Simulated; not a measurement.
# Cu4O8YBa2, a composed functional: a self-consistent calculation at fixed positions

Program: an electronic-structure code (development build), plane waves with its own PAW datasets. The cell matches entry 1540332 of the Crystallography Open Database, at 0.986 times its volume per atom.

## Input

Lengths are in Å, energies in eV and positions fractional. Keys for the starting density, mixing and convergence are left out.

```yaml
crystal:
  lattice:
    - [-3.8362641, 0.0, 0.0]
    - [0.0, -1.92508844, 13.31904561]
    - [0.0, 1.92508844, 13.31904561]
  atoms:
    - { symbol: Cu, position: [0.0, 0.0668, 0.0668] }
    - { symbol: Cu, position: [0.0, 0.9332, 0.9332] }
    - { symbol: O, position: [0.0, 0.5538, 0.5538] }
    - { symbol: O, position: [0.0, 0.4462, 0.4462] }
    - { symbol: Cu, position: [0.0, 0.21316, 0.21316] }
    - { symbol: Cu, position: [0.0, 0.78684, 0.78684] }
    - { symbol: "Y", position: [0.5, 0.0, 0.0] }
    - { symbol: O, position: [0.0, 0.14375, 0.14375] }
    - { symbol: O, position: [0.0, 0.85625, 0.85625] }
    - { symbol: O, position: [0.5, 0.05418, 0.05418] }
    - { symbol: O, position: [0.5, 0.94582, 0.94582] }
    - { symbol: O, position: [0.0, 0.71619, 0.71619] }
    - { symbol: O, position: [0.0, 0.28381, 0.28381] }
    - { symbol: Ba, position: [0.5, 0.63154, 0.63154] }
    - { symbol: Ba, position: [0.5, 0.36846, 0.36846] }
kpoints:
  mp_grid: { grid: [5, 5, 5], shift: [0.0, 0.0, 0.0] }
magnetization:
  spin_polarized: false
scf:
  occupations: { method: fermi_dirac }
  lower_state_search: "off"
hamiltonian:
  pseudopotentials: { kind: paw }
  xc: { exchange: { slater: 0.35, b88: 0.65 }, correlation: pbe }
basis:
  ecutwfc: 420
```

## Result

- Free energy: -46429.1929 eV per cell, -3095.2795 eV per atom (its zero depends on the PAW datasets)
- Energy extrapolated to zero smearing: -46429.1294 eV per cell
- Valence electrons: 155
- k-points at the start of the run: 27
- Spin: not polarised

Electrons near each atom are the smooth valence density's integral over a sphere (radii in Å: Cu 1.40, O 0.95, Y 1.40, Ba 1.40). The spheres may overlap, only waves up to 11 Å⁻¹ are summed, and the values aren't ionic charges.

| Atom | Electrons |
|---|---|
| Cu 1 | 19.54 |
| Cu 2 | 19.54 |
| O 3 | 5.60 |
| O 4 | 5.60 |
| Cu 5 | 19.43 |
| Cu 6 | 19.43 |
| Y 7 | 13.21 |
| O 8 | 5.66 |
| O 9 | 5.66 |
| O 10 | 6.32 |
| O 11 | 6.32 |
| O 12 | 5.63 |
| O 13 | 5.63 |
| Ba 14 | 7.43 |
| Ba 15 | 7.43 |

Long-wave Fourier components of the smooth valence density, as its integral over the cell times exp(-iG·r), in electrons:

| h k l | d, Å | Re | Im |
|---|---|---|---|
| 0 1 1 | 13.319 | 5.30 | 0.00 |
| 0 2 2 | 6.660 | 13.4 | 0.00 |
| 0 3 3 | 4.440 | -28.1 | 0.00 |
| 1 0 0 | 3.836 | 67.6 | 0.00 |
| 0 0 1 | 3.811 | 40.0 | 0.00 |
| 0 1 0 | 3.811 | 40.0 | 0.00 |
| 1 1 1 | 3.686 | -23.6 | 0.00 |
| 1 -1 -1 | 3.686 | -23.6 | 0.00 |
| 0 1 2 | 3.532 | -0.09 | 0.00 |
| 0 2 1 | 3.532 | -0.09 | 0.00 |
| 0 4 4 | 3.330 | -36.9 | 0.00 |
| 1 2 2 | 3.324 | 14.9 | 0.00 |
| 1 -2 -2 | 3.324 | 14.9 | 0.00 |
| 0 3 2 | 3.121 | 11.9 | 0.00 |

This state isn't known to be the ground state.
